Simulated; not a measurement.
# CsCd4As3, PBE: a self-consistent calculation at fixed positions

Program: an electronic-structure code (development build), plane waves with its own PAW datasets. The cell is a slab in vacuum. It was generated, and needn't be a real material.

## Input

Lengths are in Å, energies in eV and positions fractional. Keys for the starting density, mixing and convergence are left out.

```yaml
crystal:
  lattice:
    - [11.915117, 0.0, 0.0]
    - [0.063088, -4.300046, 0.0]
    - [0.0, 0.0, 13.93742]
  atoms:
    - { symbol: Cs, position: [0.377883, 0.068963, 0.279733] }
    - { symbol: Cd, position: [0.147734, 0.999377, 0.019708] }
    - { symbol: Cd, position: [0.078985, 0.550719, 0.176001] }
    - { symbol: Cd, position: [0.737264, 0.059715, 0.223714] }
    - { symbol: Cd, position: [0.799725, 0.50304, 0.080183] }
    - { symbol: As, position: [0.278483, 0.528342, 0.064739] }
    - { symbol: As, position: [0.616236, 0.540561, 0.186436] }
    - { symbol: As, position: [0.943351, 0.042989, 0.127395] }
kpoints:
  mp_grid: { grid: [2, 4, 1], shift: [0.0, 0.5, 0.0] }
magnetization:
  spin_polarized: false
scf:
  occupations: { method: fermi_dirac }
  lower_state_search: "off"
hamiltonian:
  pseudopotentials: { kind: paw }
  xc: pbe
basis:
  ecutwfc: 420
```

## Result

- Free energy: -53255.9209 eV per cell, -6656.9901 eV per atom (its zero depends on the PAW datasets)
- Energy extrapolated to zero smearing: -53255.9065 eV per cell
- Valence electrons: 134
- k-points at the start of the run: 4
- Spin: not polarised

Electrons near each atom are the smooth valence density's integral over a sphere (radii in Å: Cs 1.40, Cd 1.40, As 1.40). The spheres may overlap, only waves up to 11 Å⁻¹ are summed, and the values aren't ionic charges.

| Atom | Electrons |
|---|---|
| Cs 1 | 6.67 |
| Cd 2 | 18.68 |
| Cd 3 | 18.67 |
| Cd 4 | 18.77 |
| Cd 5 | 18.70 |
| As 6 | 13.83 |
| As 7 | 13.96 |
| As 8 | 13.99 |

Long-wave Fourier components of the smooth valence density, as its integral over the cell times exp(-iG·r), in electrons:

| h k l | d, Å | Re | Im |
|---|---|---|---|
| 0 0 1 | 13.937 | 76.7 | -86.9 |
| 1 0 0 | 11.914 | 27.3 | 7.87 |
| 1 0 1 | 9.056 | 46.4 | -16.1 |
| 1 0 -1 | 9.056 | 8.31 | 5.82 |
| 0 0 2 | 6.969 | -7.99 | -72.1 |
| 1 0 2 | 6.015 | 27.4 | -52.6 |
| 1 0 -2 | 6.015 | 1.81 | -3.12 |
| 2 0 0 | 5.957 | -27.9 | -17.9 |
| 2 0 1 | 5.478 | -30.7 | 1.43 |
| 2 0 -1 | 5.478 | -8.56 | -22.7 |
| 0 0 3 | 4.646 | -21.6 | -16.1 |
| 2 0 2 | 4.528 | -18.1 | 15.7 |
| 2 0 -2 | 4.528 | -3.73 | -1.73 |
| 1 0 3 | 4.328 | -17.3 | -47.2 |

This state isn't known to be the ground state.
